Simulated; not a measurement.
# ScSi2Sr2CuClO2, a composed functional: a self-consistent calculation at fixed positions

Program: an electronic-structure code (development build), plane waves with its own PAW datasets. The cell is a stack of two films. It was generated, and needn't be a real material.

## Input

Lengths are in Å, energies in eV and positions fractional. Keys for the starting density, mixing and convergence are left out.

```yaml
crystal:
  lattice:
    - [3.89305, 0.000304, -0.081804]
    - [1.946785, 3.369145, 0.094712]
    - [-0.30019, 0.57464, 14.678154]
  atoms:
    - { symbol: Sc, position: [0.931116, 0.455122, 0.192233] }
    - { symbol: Si, position: [0.271501, 0.770107, 0.066804] }
    - { symbol: Si, position: [0.601726, 0.101036, 0.06683] }
    - { symbol: Sr, position: [0.802327, 0.576218, 0.878949] }
    - { symbol: Sr, position: [0.461546, 0.233709, 0.527612] }
    - { symbol: Cu, position: [0.793642, 0.593347, 0.340746] }
    - { symbol: Cl, position: [0.120485, 0.922129, 0.70069] }
    - { symbol: O, position: [0.472863, 0.226611, 0.924489] }
    - { symbol: O, position: [0.786941, 0.592443, 0.480944] }
kpoints:
  mp_grid: { grid: [5, 5, 2], shift: [0.5, 0.5, 0.5] }
magnetization:
  spin_polarized: false
scf:
  occupations: { method: cold, width: 0.0138 }
  lower_state_search: "off"
hamiltonian:
  pseudopotentials: { kind: paw }
  xc: { exchange: r2scan, correlation: pbe }
basis:
  ecutwfc: 500
```

## Result

- Free energy: -19385.8945 eV per cell, -2153.9883 eV per atom (its zero depends on the PAW datasets)
- Energy extrapolated to zero smearing: -19385.8943 eV per cell
- Valence electrons: 77
- k-points at the start of the run: 25
- Spin: not polarised

Electrons near each atom are the smooth valence density's integral over a sphere (radii in Å: Sc 1.40, Si 1.40, Sr 1.40, Cu 1.40, Cl 1.28, O 0.95). The spheres may overlap, only waves up to 11 Å⁻¹ are summed, and the values aren't ionic charges.

| Atom | Electrons |
|---|---|
| Sc 1 | 9.55 |
| Si 2 | 3.83 |
| Si 3 | 3.82 |
| Sr 4 | 8.14 |
| Sr 5 | 8.14 |
| Cu 6 | 18.37 |
| Cl 7 | 6.23 |
| O 8 | 5.72 |
| O 9 | 5.71 |

Long-wave Fourier components of the smooth valence density, as its integral over the cell times exp(-iG·r), in electrons:

| h k l | d, Å | Re | Im |
|---|---|---|---|
| 0 0 1 | 14.634 | -4.65 | -12.1 |
| 0 0 2 | 7.317 | 1.71 | 13.1 |
| 0 0 3 | 4.878 | 0.11 | 6.00 |
| 0 0 4 | 3.658 | -6.57 | 0.31 |
| 1 1 0 | 3.371 | -22.6 | -12.0 |
| 1 0 0 | 3.364 | 4.88 | 21.9 |
| 0 1 0 | 3.361 | -21.9 | 4.27 |
| 0 1 1 | 3.334 | 11.1 | 12.1 |
| 1 0 -1 | 3.333 | -16.5 | 0.67 |
| 1 1 1 | 3.288 | -6.67 | 19.5 |
| 1 1 -1 | 3.282 | 17.2 | -9.64 |
| 1 0 1 | 3.225 | 13.7 | -15.1 |
| 0 1 -1 | 3.221 | -0.27 | -22.3 |
| 0 1 2 | 3.151 | -3.27 | -22.7 |

This state isn't known to be the ground state.
